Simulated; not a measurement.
# La2I2O2, r2SCAN with spin-orbit coupling: a self-consistent calculation at fixed positions

Program: an electronic-structure code (development build), plane waves with its own PAW datasets. The cell is a known structure type with other elements put in, at an estimated volume. It was generated, and needn't be a real material.

## Input

Lengths are in Å, energies in eV and positions fractional. Keys for the starting density, mixing and convergence are left out.

```yaml
crystal:
  lattice:
    - [4.459697, 0.0, 0.0]
    - [0.0, 4.459697, 0.0]
    - [0.0, 0.0, 7.450979]
  atoms:
    - { symbol: La, position: [0.25, 0.25, 0.17558] }
    - { symbol: La, position: [0.75, 0.75, 0.82442] }
    - { symbol: I, position: [0.25, 0.25, 0.62991] }
    - { symbol: I, position: [0.75, 0.75, 0.37009] }
    - { symbol: O, position: [0.75, 0.25, 0.0] }
    - { symbol: O, position: [0.25, 0.75, 0.0] }
kpoints:
  mp_grid: { grid: [4, 4, 3], shift: [0.0, 0.0, 0.5] }
magnetization:
  noncollinear: true
  spin_orbit: true
scf:
  occupations: { method: fermi_dirac }
hamiltonian:
  pseudopotentials: { kind: paw_fr }
  xc: r2scan
basis:
  ecutwfc: 500
```

## Result

- Free energy: -28682.2403 eV per cell, -4780.3734 eV per atom (its zero depends on the PAW datasets)
- Energy extrapolated to zero smearing: -28682.2403 eV per cell
- Valence electrons: 68
- k-points at the start of the run: 12
- Spin: spinor wavefunctions, with every site's spin moment under 0.01 μB

Electrons near each atom are the smooth valence density's integral over a sphere (radii in Å: La 1.40, I 1.40, O 0.95). The spheres may overlap, only waves up to 11 Å⁻¹ are summed, and the values aren't ionic charges.

| Atom | Electrons |
|---|---|
| La 1 | 8.05 |
| La 2 | 8.05 |
| I 3 | 15.21 |
| I 4 | 15.21 |
| O 5 | 5.61 |
| O 6 | 5.61 |

Long-wave Fourier components of the smooth valence density, as its integral over the cell times exp(-iG·r), in electrons:

| h k l | d, Å | Re | Im |
|---|---|---|---|
| 0 0 1 | 7.451 | -1.32 | 0.00 |
| 0 1 1 | 3.827 | 7.75 | 0.00 |
| 0 1 -1 | 3.827 | -7.75 | 0.00 |
| 1 0 1 | 3.827 | 7.75 | 0.00 |
| 1 0 -1 | 3.827 | -7.75 | 0.00 |
| 0 0 2 | 3.725 | 2.48 | 0.00 |
| 1 1 0 | 3.154 | -20.3 | 0.00 |
| 1 -1 0 | 3.154 | 20.3 | 0.00 |
| 1 1 1 | 2.904 | 19.1 | 0.00 |
| 1 1 -1 | 2.904 | 19.1 | 0.00 |
| 1 -1 1 | 2.904 | -19.1 | 0.00 |
| 1 -1 -1 | 2.904 | -19.1 | 0.00 |
| 0 1 2 | 2.859 | -25.3 | 0.00 |
| 0 1 -2 | 2.859 | 25.3 | 0.00 |

This state isn't known to be the ground state.
